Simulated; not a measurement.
# Os4P8, a composed functional: a self-consistent calculation at fixed positions

Program: an electronic-structure code (development build), plane waves with its own PAW datasets. The cell is strained, with displaced atoms. It was generated, and needn't be a real material.

## Input

Lengths are in Å, energies in eV and positions fractional. Keys for the starting density, mixing and convergence are left out.

```yaml
crystal:
  lattice:
    - [5.121335, 0.07883, 0.040436]
    - [0.114166, 5.821383, 2.895882]
    - [0.046193, -0.033103, 5.858717]
  atoms:
    - { symbol: Os, position: [0.961729, 0.943519, 0.028015] }
    - { symbol: Os, position: [0.003547, 0.018175, 0.468771] }
    - { symbol: Os, position: [0.499819, 0.502688, 0.9786] }
    - { symbol: Os, position: [0.505149, 0.495701, 0.504857] }
    - { symbol: P, position: [0.115302, 0.361737, 0.273833] }
    - { symbol: P, position: [0.170127, 0.358871, 0.826341] }
    - { symbol: P, position: [0.859129, 0.628323, 0.177275] }
    - { symbol: P, position: [0.819991, 0.633975, 0.653514] }
    - { symbol: P, position: [0.634922, 0.120915, 0.182517] }
    - { symbol: P, position: [0.657128, 0.118903, 0.685721] }
    - { symbol: P, position: [0.323252, 0.86518, 0.356389] }
    - { symbol: P, position: [0.352264, 0.882099, 0.827624] }
kpoints:
  mp_grid: { grid: [4, 3, 4], shift: [0.5, 0.5, 0.0] }
magnetization:
  spin_polarized: false
scf:
  occupations: { method: fermi_dirac, width: 0.0303 }
  lower_state_search: "off"
hamiltonian:
  pseudopotentials: { kind: paw }
  xc: { exchange: rpbe, correlation: none }
basis:
  ecutwfc: 420
```

## Result

- Free energy: -51021.7502 eV per cell, -4251.8125 eV per atom (its zero depends on the PAW datasets)
- Energy extrapolated to zero smearing: -51021.7501 eV per cell
- Valence electrons: 104
- k-points at the start of the run: 24
- Spin: not polarised

Electrons near each atom are the smooth valence density's integral over a sphere (radii in Å: Os 1.40, P 1.39). The spheres may overlap, only waves up to 11 Å⁻¹ are summed, and the values aren't ionic charges.

| Atom | Electrons |
|---|---|
| Os 1 | 15.58 |
| Os 2 | 15.59 |
| Os 3 | 15.31 |
| Os 4 | 15.29 |
| P 5 | 5.45 |
| P 6 | 4.88 |
| P 7 | 6.15 |
| P 8 | 5.11 |
| P 9 | 5.13 |
| P 10 | 5.22 |
| P 11 | 5.36 |
| P 12 | 5.07 |

Long-wave Fourier components of the smooth valence density, as the integral over the cell of the density times exp(-iG·r), in electrons:

| h k l | d, Å | Re | Im |
|---|---|---|---|
| 0 1 0 | 5.835 | -0.20 | 3.00 |
| 0 0 1 | 5.260 | 0.12 | -2.96 |
| 0 1 1 | 5.211 | -0.83 | -1.10 |
| 1 0 0 | 5.119 | -0.26 | 3.34 |
| 1 1 0 | 3.909 | 34.3 | 3.85 |
| 1 -1 0 | 3.790 | 36.3 | -1.01 |
| 1 1 1 | 3.704 | -2.06 | 6.80 |
| 1 0 1 | 3.669 | 0.42 | -5.64 |
| 1 0 -1 | 3.668 | -0.36 | 9.04 |
| 1 -1 -1 | 3.601 | 0.59 | 0.74 |
| 0 1 -1 | 3.259 | -1.10 | 8.59 |
| 0 2 1 | 3.223 | -1.42 | 6.91 |
| 0 1 2 | 2.929 | -0.13 | 3.14 |
| 0 2 0 | 2.918 | 32.0 | 3.85 |

This state isn't known to be the ground state.
